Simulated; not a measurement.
# Ge2Ag2Ba, PBE: a self-consistent calculation at fixed positions

Program: an electronic-structure code (development build), plane waves with its own PAW datasets. The cell matches entry 7209360 of the Crystallography Open Database, at 0.975 times its volume per atom.

## Input

Lengths are in Å, energies in eV and positions fractional. Keys for the starting density, mixing and convergence are left out.

```yaml
crystal:
  lattice:
    - [0.0, 4.541535, 0.0]
    - [4.541535, 0.0, 0.0]
    - [2.270768, 2.270768, -5.300111]
  atoms:
    - { symbol: Ge, position: [0.38, 0.38, 0.24] }
    - { symbol: Ge, position: [0.62, 0.62, 0.76] }
    - { symbol: Ag, position: [0.75, 0.25, 0.5] }
    - { symbol: Ag, position: [0.25, 0.75, 0.5] }
    - { symbol: Ba, position: [0.0, 0.0, 0.0] }
kpoints:
  mp_grid: { grid: [4, 4, 4], shift: [0.0, 0.0, 0.0] }
magnetization:
  spin_polarized: false
scf:
  occupations: { method: methfessel_paxton, width: 0.0141 }
  lower_state_search: "off"
hamiltonian:
  pseudopotentials: { kind: paw }
  xc: pbe
basis:
  ecutwfc: 420
```

## Result

- Free energy: -29722.2764 eV per cell, -5944.4553 eV per atom (its zero depends on the PAW datasets)
- Energy extrapolated to zero smearing: -29722.2764 eV per cell
- Valence electrons: 76
- k-points at the start of the run: 13
- Spin: not polarised

Electrons near each atom are the smooth valence density's integral over a sphere (radii in Å: Ge 1.40, Ag 1.40, Ba 1.40). The spheres may overlap, only waves up to 11 Å⁻¹ are summed, and the values aren't ionic charges.

| Atom | Electrons |
|---|---|
| Ge 1 | 13.00 |
| Ge 2 | 13.00 |
| Ag 3 | 18.17 |
| Ag 4 | 18.17 |
| Ba 5 | 7.39 |

Long-wave Fourier components of the smooth valence density, as its integral over the cell times exp(-iG·r), in electrons:

| h k l | d, Å | Re | Im |
|---|---|---|---|
| 0 0 1 | 5.300 | -24.6 | 0.00 |
| 0 1 0 | 4.175 | -11.0 | 0.00 |
| 0 1 1 | 4.175 | -11.0 | 0.00 |
| 1 0 0 | 4.175 | -11.0 | 0.00 |
| 1 0 1 | 4.175 | -11.0 | 0.00 |
| 1 1 1 | 3.211 | -2.56 | 0.00 |
| 1 -1 0 | 3.211 | -2.56 | 0.00 |
| 0 1 2 | 2.789 | 14.7 | 0.00 |
| 0 1 -1 | 2.789 | 14.7 | 0.00 |
| 1 0 2 | 2.789 | 14.7 | 0.00 |
| 1 0 -1 | 2.789 | 14.7 | 0.00 |
| 1 1 0 | 2.747 | 27.6 | 0.00 |
| 1 1 2 | 2.747 | 27.6 | 0.00 |
| 1 -1 1 | 2.747 | 27.6 | 0.00 |

This state isn't known to be the ground state.
